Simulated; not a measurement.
# Bi2O2Cl2, PBE: a self-consistent calculation at fixed positions

Program: an electronic-structure code (development build), plane waves with its own PAW datasets. The cell is strained, with displaced atoms. It was generated, and needn't be a real material.

## Input

Lengths are in Å, energies in eV and positions fractional. Keys for the starting density, mixing and convergence are left out.

```yaml
crystal:
  lattice:
    - [3.826118, -0.002647, -0.021736]
    - [-0.002647, 3.779014, 0.009569]
    - [-0.041165, 0.018122, 7.164294]
  atoms:
    - { symbol: Bi, position: [0.013534, 0.494296, 0.17746] }
    - { symbol: Bi, position: [0.55219, 0.024358, 0.854852] }
    - { symbol: O, position: [0.971314, 0.004586, 0.023839] }
    - { symbol: O, position: [0.538551, 0.499628, 0.995187] }
    - { symbol: Cl, position: [0.053358, 0.576414, 0.609668] }
    - { symbol: Cl, position: [0.513595, 0.006142, 0.352648] }
kpoints:
  mp_grid: { grid: [5, 5, 3], shift: [0.0, 0.0, 0.0] }
magnetization:
  spin_polarized: false
scf:
  occupations: { method: tetrahedron }
  lower_state_search: "off"
hamiltonian:
  pseudopotentials: { kind: paw }
  xc: pbe
basis:
  ecutwfc: 420
```

## Result

- Free energy: -28087.7258 eV per cell, -4681.2876 eV per atom (its zero depends on the PAW datasets)
- Valence electrons: 56
- k-points at the start of the run: 38
- Spin: not polarised

Electrons near each atom are the smooth valence density's integral over a sphere (radii in Å: Bi 1.40, O 0.95, Cl 1.28). The spheres may overlap, only waves up to 11 Å⁻¹ are summed, and the values aren't ionic charges.

| Atom | Electrons |
|---|---|
| Bi 1 | 12.76 |
| Bi 2 | 12.96 |
| O 3 | 5.83 |
| O 4 | 5.79 |
| Cl 5 | 6.21 |
| Cl 6 | 6.25 |

Long-wave Fourier components of the smooth valence density, as its integral over the cell times exp(-iG·r), in electrons:

| h k l | d, Å | Re | Im |
|---|---|---|---|
| 0 0 1 | 7.164 | 16.4 | -3.05 |
| 1 0 0 | 3.826 | 0.29 | 3.24 |
| 0 1 0 | 3.779 | 0.40 | -0.01 |
| 0 0 2 | 3.582 | 1.19 | 0.30 |
| 1 0 -1 | 3.391 | -0.15 | 13.8 |
| 1 0 1 | 3.359 | -3.40 | -5.29 |
| 0 1 1 | 3.349 | 1.15 | 5.78 |
| 0 1 -1 | 3.336 | 2.33 | -10.6 |
| 1 -1 0 | 2.690 | -11.5 | 1.59 |
| 1 1 0 | 2.687 | -9.87 | 5.70 |
| 1 0 -2 | 2.630 | 2.25 | 19.6 |
| 0 1 2 | 2.606 | 3.10 | 15.9 |
| 1 0 2 | 2.600 | -4.73 | -16.7 |
| 0 1 -2 | 2.593 | -1.14 | -14.7 |

This state isn't known to be the ground state.
